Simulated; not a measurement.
# Ge2O4S, PBE: a self-consistent calculation at fixed positions

Program: an electronic-structure code (development build), plane waves with its own PAW datasets. The cell is a crystal's, with a point defect. It was generated, and needn't be a real material.

## Input

Lengths are in Å, energies in eV and positions fractional. Keys for the starting density, mixing and convergence are left out.

```yaml
crystal:
  lattice:
    - [4.647065, 0.082946, -0.039469]
    - [0.082946, 4.860343, -0.074322]
    - [-0.025698, -0.04839, 3.146447]
  atoms:
    - { symbol: Ge, position: [0.022615, 0.971155, 0.991879] }
    - { symbol: Ge, position: [0.531472, 0.521015, 0.491473] }
    - { symbol: O, position: [0.343991, 0.303452, 0.024425] }
    - { symbol: O, position: [0.192436, 0.765492, 0.559798] }
    - { symbol: O, position: [0.682204, 0.692475, 0.031946] }
    - { symbol: O, position: [0.796995, 0.234224, 0.512298] }
    - { symbol: S, position: [0.529878, 0.995073, 0.850909] }
kpoints:
  mp_grid: { grid: [4, 4, 6], shift: [0.5, 0.5, 0.0] }
magnetization:
  spin_polarized: false
scf:
  occupations: { method: fermi_dirac, width: 0.0369 }
  lower_state_search: "off"
hamiltonian:
  pseudopotentials: { kind: paw }
  xc: pbe
basis:
  ecutwfc: 420
```

## Result

- Free energy: -11751.1657 eV per cell, -1678.7380 eV per atom (its zero depends on the PAW datasets)
- Energy extrapolated to zero smearing: -11751.1591 eV per cell
- Valence electrons: 58
- k-points at the start of the run: 48
- Spin: not polarised

Electrons near each atom are the smooth valence density's integral over a sphere (radii in Å: Ge 1.40, O 0.95, S 1.32). The spheres may overlap, only waves up to 11 Å⁻¹ are summed, and the values aren't ionic charges.

| Atom | Electrons |
|---|---|
| Ge 1 | 13.45 |
| Ge 2 | 14.07 |
| O 3 | 5.74 |
| O 4 | 5.76 |
| O 5 | 5.91 |
| O 6 | 5.72 |
| S 7 | 6.36 |

Long-wave Fourier components of the smooth valence density, as its integral over the cell times exp(-iG·r), in electrons:

| h k l | d, Å | Re | Im |
|---|---|---|---|
| 0 1 0 | 4.856 | 1.61 | 3.64 |
| 1 0 0 | 4.644 | -5.52 | 1.95 |
| 1 1 0 | 3.416 | 19.9 | -1.71 |
| 1 -1 0 | 3.300 | 17.0 | -4.26 |
| 0 0 1 | 3.145 | 1.78 | 2.53 |
| 0 1 -1 | 2.677 | 16.4 | -2.50 |
| 1 0 -1 | 2.624 | 8.80 | -3.54 |
| 0 1 1 | 2.604 | 13.9 | 3.64 |
| 1 0 1 | 2.585 | 11.1 | -2.04 |
| 0 2 0 | 2.428 | 4.70 | 0.84 |
| 1 1 -1 | 2.353 | -11.2 | 2.04 |
| 2 0 0 | 2.322 | 7.17 | -5.70 |
| 1 -1 1 | 2.287 | 12.2 | -6.21 |
| 1 1 1 | 2.277 | -12.1 | 4.51 |

This state isn't known to be the ground state.
